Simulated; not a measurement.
# Co3BI, r2SCAN: a self-consistent calculation at fixed positions

Program: an electronic-structure code (development build), plane waves with its own PAW datasets. The cell is a known structure type with other elements put in, at an estimated volume. It was generated, and needn't be a real material.

## Input

Lengths are in Å, energies in eV and positions fractional. Keys for the starting density, mixing and convergence are left out.

```yaml
crystal:
  lattice:
    - [4.040996, 0.0, 0.0]
    - [0.0, 4.040996, 0.0]
    - [0.0, 0.0, 5.121944]
  atoms:
    - { symbol: Co, position: [0.5, 0.5, 0.1201] }
    - { symbol: B, position: [0.5, 0.5, 0.68] }
    - { symbol: Co, position: [0.0, 0.5, 0.5209] }
    - { symbol: Co, position: [0.5, 0.0, 0.5209] }
    - { symbol: I, position: [0.0, 0.0, 0.0] }
kpoints:
  mp_grid: { grid: [5, 5, 4], shift: [0.0, 0.0, 0.5] }
magnetization:
  spin_polarized: false
scf:
  occupations: { method: fermi_dirac, width: 0.0602 }
  lower_state_search: "off"
hamiltonian:
  pseudopotentials: { kind: paw }
  xc: r2scan
basis:
  ecutwfc: 500
```

## Result

- Free energy: -23072.4357 eV per cell, -4614.4871 eV per atom (its zero depends on the PAW datasets)
- Energy extrapolated to zero smearing: -23072.3670 eV per cell
- Valence electrons: 71
- k-points at the start of the run: 12
- Spin: not polarised

Electrons near each atom are the smooth valence density's integral over a sphere (radii in Å: Co 1.39, B 1.15, I 1.40). The spheres may overlap, only waves up to 11 Å⁻¹ are summed, and the values aren't ionic charges.

| Atom | Electrons |
|---|---|
| Co 1 | 16.20 |
| B 2 | 2.67 |
| Co 3 | 16.33 |
| Co 4 | 16.33 |
| I 5 | 14.90 |

Long-wave Fourier components of the smooth valence density, as its integral over the cell times exp(-iG·r), in electrons:

| h k l | d, Å | Re | Im |
|---|---|---|---|
| 0 0 1 | 5.122 | -6.23 | -4.32 |
| 0 1 0 | 4.041 | -3.81 | 0.00 |
| 1 0 0 | 4.041 | -3.81 | 0.00 |
| 0 1 1 | 3.172 | 1.70 | 7.52 |
| 0 1 -1 | 3.172 | 1.70 | -7.52 |
| 1 0 1 | 3.172 | 1.70 | 7.52 |
| 1 0 -1 | 3.172 | 1.70 | -7.52 |
| 1 1 0 | 2.857 | -1.37 | 0.00 |
| 1 -1 0 | 2.857 | -1.37 | 0.00 |
| 0 0 2 | 2.561 | 31.0 | -18.3 |
| 1 1 1 | 2.495 | 38.7 | -9.91 |
| 1 1 -1 | 2.495 | 38.7 | 9.91 |
| 1 -1 1 | 2.495 | 38.7 | -9.91 |
| 1 -1 -1 | 2.495 | 38.7 | 9.91 |

This state isn't known to be the ground state.
